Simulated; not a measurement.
# La2S4Rb2, PBE with spin-orbit coupling: a self-consistent calculation at fixed positions

Program: an electronic-structure code (development build), plane waves with its own PAW datasets. The cell is strained, with displaced atoms. It was generated, and needn't be a real material.

## Input

Lengths are in Å, energies in eV and positions fractional. Keys for the starting density, mixing and convergence are left out.

```yaml
crystal:
  lattice:
    - [6.343918, 3.772359, -0.131133]
    - [-2.069896, 3.694861, -0.060442]
    - [2.051753, 1.096973, 7.506483]
  atoms:
    - { symbol: La, position: [0.009136, 0.505934, 0.4997] }
    - { symbol: La, position: [0.478366, 0.975383, 0.492362] }
    - { symbol: S, position: [0.268407, 0.472308, 0.737229] }
    - { symbol: S, position: [0.768554, 0.964509, 0.681101] }
    - { symbol: S, position: [0.223759, 0.026235, 0.32757] }
    - { symbol: S, position: [0.744623, 0.497891, 0.302247] }
    - { symbol: Rb, position: [0.013853, 0.967712, 0.959029] }
    - { symbol: Rb, position: [0.501947, 0.528138, 0.015329] }
kpoints:
  mp_grid: { grid: [3, 4, 3], shift: [0.0, 0.0, 0.5] }
magnetization:
  noncollinear: true
  spin_orbit: true
scf:
  occupations: { method: gaussian, width: 0.1638 }
hamiltonian:
  pseudopotentials: { kind: paw_fr }
  xc: pbe
basis:
  ecutwfc: 420
```

## Result

- Free energy: -22668.7900 eV per cell, -2833.5988 eV per atom (its zero depends on the PAW datasets)
- Energy extrapolated to zero smearing: -22668.7900 eV per cell
- Valence electrons: 64
- k-points at the start of the run: 19
- Spin: spinor wavefunctions, with every site's spin moment under 0.01 μB

Electrons near each atom are the smooth valence density's integral over a sphere (radii in Å: La 1.40, S 1.32, Rb 1.40). The spheres may overlap, only waves up to 11 Å⁻¹ are summed, and the values aren't ionic charges.

| Atom | Electrons |
|---|---|
| La 1 | 8.26 |
| La 2 | 8.23 |
| S 3 | 5.37 |
| S 4 | 5.38 |
| S 5 | 5.52 |
| S 6 | 5.34 |
| Rb 7 | 7.50 |
| Rb 8 | 7.48 |

Long-wave Fourier components of the smooth valence density, as its integral over the cell times exp(-iG·r), in electrons:

| h k l | d, Å | Re | Im |
|---|---|---|---|
| 0 0 1 | 7.544 | -10.0 | 1.24 |
| 1 0 0 | 7.086 | 0.77 | -2.10 |
| 1 0 1 | 6.082 | 0.20 | 2.27 |
| 1 0 -1 | 4.567 | -1.59 | -1.94 |
| 0 1 0 | 4.232 | -0.21 | 2.87 |
| 1 0 2 | 3.799 | 2.78 | 2.20 |
| 0 0 2 | 3.772 | 9.77 | 4.09 |
| 0 1 -1 | 3.736 | -1.02 | -0.56 |
| 1 1 0 | 3.687 | -0.59 | -1.43 |
| 0 1 1 | 3.648 | -2.63 | 2.34 |
| 2 0 1 | 3.619 | 1.75 | -1.33 |
| 1 -1 0 | 3.582 | 3.04 | -0.57 |
| 2 0 0 | 3.543 | 6.52 | 0.07 |
| 1 1 1 | 3.483 | 6.59 | 1.94 |

This state isn't known to be the ground state.
